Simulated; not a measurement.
# Zn12Co, r2SCAN: a self-consistent calculation at fixed positions

Program: an electronic-structure code (development build), plane waves with its own PAW datasets. The cell is a crystal's, with a point defect. It was generated, and needn't be a real material.

## Input

Lengths are in Å, energies in eV and positions fractional. Keys for the starting density, mixing and convergence are left out.

```yaml
crystal:
  lattice:
    - [3.802005, 3.837501, 4.077163]
    - [3.760644, -3.773717, 4.054964]
    - [3.021485, 0.004627, -4.008243]
  atoms:
    - { symbol: Zn, position: [0.366862, 0.781806, 0.327463] }
    - { symbol: Zn, position: [0.217633, 0.614688, 0.677631] }
    - { symbol: Zn, position: [0.623282, 0.221798, 0.671149] }
    - { symbol: Zn, position: [0.777752, 0.378448, 0.32122] }
    - { symbol: Co, position: [0.003263, 0.000645, 0.494946] }
    - { symbol: Zn, position: [0.34907, 0.004409, 0.796167] }
    - { symbol: Zn, position: [0.999058, 0.642599, 0.198265] }
    - { symbol: Zn, position: [0.649623, 0.002771, 0.202306] }
    - { symbol: Zn, position: [0.000775, 0.352735, 0.800902] }
    - { symbol: Zn, position: [0.224677, 0.212701, 0.363375] }
    - { symbol: Zn, position: [0.599482, 0.616093, 0.923646] }
    - { symbol: Zn, position: [0.386742, 0.393775, 0.063268] }
    - { symbol: Zn, position: [0.011279, 0.999003, 0.996774] }
kpoints:
  mp_grid: { grid: [3, 3, 4], shift: [0.5, 0.0, 0.0] }
magnetization:
  spin_polarized: false
scf:
  occupations: { method: cold, width: 0.1641 }
  lower_state_search: "off"
hamiltonian:
  pseudopotentials: { kind: paw }
  xc: r2scan
basis:
  ecutwfc: 500
```

## Result

- Free energy: -45038.9743 eV per cell, -3464.5365 eV per atom (its zero depends on the PAW datasets)
- Energy extrapolated to zero smearing: -45038.9760 eV per cell
- Valence electrons: 161
- k-points at the start of the run: 19
- Spin: not polarised

Electrons near each atom are the smooth valence density's integral over a sphere (radii in Å: Zn 1.40, Co 1.39). The spheres may overlap, only waves up to 11 Å⁻¹ are summed, and the values aren't ionic charges.

| Atom | Electrons |
|---|---|
| Zn 1 | 11.29 |
| Zn 2 | 11.24 |
| Zn 3 | 11.23 |
| Zn 4 | 11.21 |
| Co 5 | 16.75 |
| Zn 6 | 11.36 |
| Zn 7 | 11.26 |
| Zn 8 | 11.24 |
| Zn 9 | 11.32 |
| Zn 10 | 11.30 |
| Zn 11 | 11.30 |
| Zn 12 | 11.41 |
| Zn 13 | 11.36 |

Long-wave Fourier components of the smooth valence density, as its integral over the cell times exp(-iG·r), in electrons:

| h k l | d, Å | Re | Im |
|---|---|---|---|
| 1 0 0 | 6.282 | 9.35 | -13.0 |
| 0 1 0 | 6.211 | 9.01 | -11.1 |
| 1 1 0 | 5.467 | 18.3 | -4.35 |
| 0 0 1 | 4.942 | 0.90 | -7.29 |
| 1 0 -1 | 4.082 | -19.5 | 7.54 |
| 0 1 -1 | 4.076 | -20.4 | 9.06 |
| 1 1 -1 | 4.034 | -18.0 | -3.56 |
| 1 -1 0 | 3.805 | -1.67 | -0.97 |
| 1 0 1 | 3.713 | -4.22 | 2.92 |
| 0 1 1 | 3.688 | -5.94 | 3.80 |
| 1 1 1 | 3.384 | -5.89 | 7.42 |
| 2 1 0 | 3.303 | 7.83 | 6.00 |
| 1 2 0 | 3.272 | 9.52 | 5.51 |
| 2 0 0 | 3.141 | 12.4 | -4.66 |

This state isn't known to be the ground state.
